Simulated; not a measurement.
# Lu2I2Br2Rb2O2Fe, PBE +U: a self-consistent calculation at fixed positions

Program: an electronic-structure code (development build), plane waves with its own PAW datasets. The cell is a stack of two films. It was generated, and needn't be a real material.

## Input

Lengths are in Å, energies in eV and positions fractional. Keys for the starting density, mixing and convergence are left out.

```yaml
crystal:
  lattice:
    - [4.416594, -0.046645, -4.9e-05]
    - [-0.046645, 4.261573, -0.058024]
    - [-0.000201, -0.239273, 17.614088]
  atoms:
    - { symbol: Lu, position: [0.947133, 0.985893, 0.224767] }
    - { symbol: Lu, position: [0.457208, 0.527572, 0.367836] }
    - { symbol: I, position: [0.426523, 0.515647, 0.10978] }
    - { symbol: I, position: [0.974457, 0.0302, 0.480439] }
    - { symbol: Br, position: [0.961699, 0.518611, 0.289035] }
    - { symbol: Br, position: [0.458222, 0.054296, 0.287283] }
    - { symbol: Rb, position: [0.57516, 0.535088, 0.779553] }
    - { symbol: Rb, position: [0.046001, 0.036635, 0.925631] }
    - { symbol: O, position: [0.58194, 0.565537, 0.947531] }
    - { symbol: O, position: [0.100893, 0.069068, 0.764397] }
    - { symbol: Fe, position: [0.105032, 0.053282, 0.669632], spin: 4.0 }
kpoints:
  mp_grid: { grid: [4, 4, 1], shift: [0.0, 0.0, 0.5] }
magnetization:
  spin_polarized: true
scf:
  occupations: { method: fermi_dirac }
hamiltonian:
  pseudopotentials: { kind: paw }
  xc: pbe
  hubbard:
    projectors: all-electron-ortho-atomic
    sites: [{ species: Fe, l: d, u_eff: 2.97 }]
basis:
  ecutwfc: 420
```

## Result

- Free energy: -62203.9561 eV per cell, -5654.9051 eV per atom (its zero depends on the PAW datasets)
- Energy extrapolated to zero smearing: -62203.8414 eV per cell
- Valence electrons: 144
- k-points at the start of the run: 10
- Spin: collinear
- Total spin moment of the cell: about 3.2 μB

Electrons near each atom are the smooth valence density's integral over a sphere (radii in Å: Lu 1.40, I 1.40, Br 1.40, Rb 1.40, O 0.95, Fe 1.40). The spheres may overlap, only waves up to 11 Å⁻¹ are summed, and the values aren't ionic charges. The spin moments are the program's own, from other spheres that don't overlap.

| Atom | Electrons | Spin moment, μB |
|---|---|---|
| Lu 1 | 23.41 | 0.07 |
| Lu 2 | 23.15 | 0.09 |
| I 3 | 15.01 | -0.03 |
| I 4 | 15.04 | -0.01 |
| Br 5 | 6.70 | 0.01 |
| Br 6 | 6.65 | 0.01 |
| Rb 7 | 7.47 | -0.01 |
| Rb 8 | 7.46 | 0.00 |
| O 9 | 5.35 | -0.78 |
| O 10 | 5.67 | 0.10 |
| Fe 11 | 15.77 | 2.56 |

Eigenvalues of the Hubbard occupation matrices (spin up; spin down):

- Fe 11 3d: 0.89 0.99 0.99 1.00 1.00; 0.00 0.13 0.13 0.37 0.98

Long-wave Fourier components of the smooth valence density, as its integral over the cell times exp(-iG·r), in electrons:

| h k l | d, Å | Re | Im |
|---|---|---|---|
| 0 0 1 | 17.609 | -11.6 | -34.1 |
| 0 0 2 | 8.805 | -29.2 | 11.4 |
| 0 0 3 | 5.870 | 7.74 | -3.92 |
| 1 0 0 | 4.416 | 11.4 | -10.3 |
| 0 0 4 | 4.402 | 4.53 | 19.3 |
| 1 0 -1 | 4.284 | -17.0 | -7.33 |
| 1 0 1 | 4.283 | -3.92 | 13.9 |
| 0 1 0 | 4.260 | 12.2 | -1.35 |
| 0 1 -1 | 4.166 | -20.3 | -8.17 |
| 0 1 1 | 4.115 | -3.19 | 17.0 |
| 1 0 -2 | 3.948 | -5.54 | 20.1 |
| 1 0 2 | 3.946 | -17.5 | -17.3 |
| 0 1 -2 | 3.876 | -9.37 | 21.2 |
| 0 1 2 | 3.794 | -18.3 | -19.1 |

This state isn't known to be the ground state.
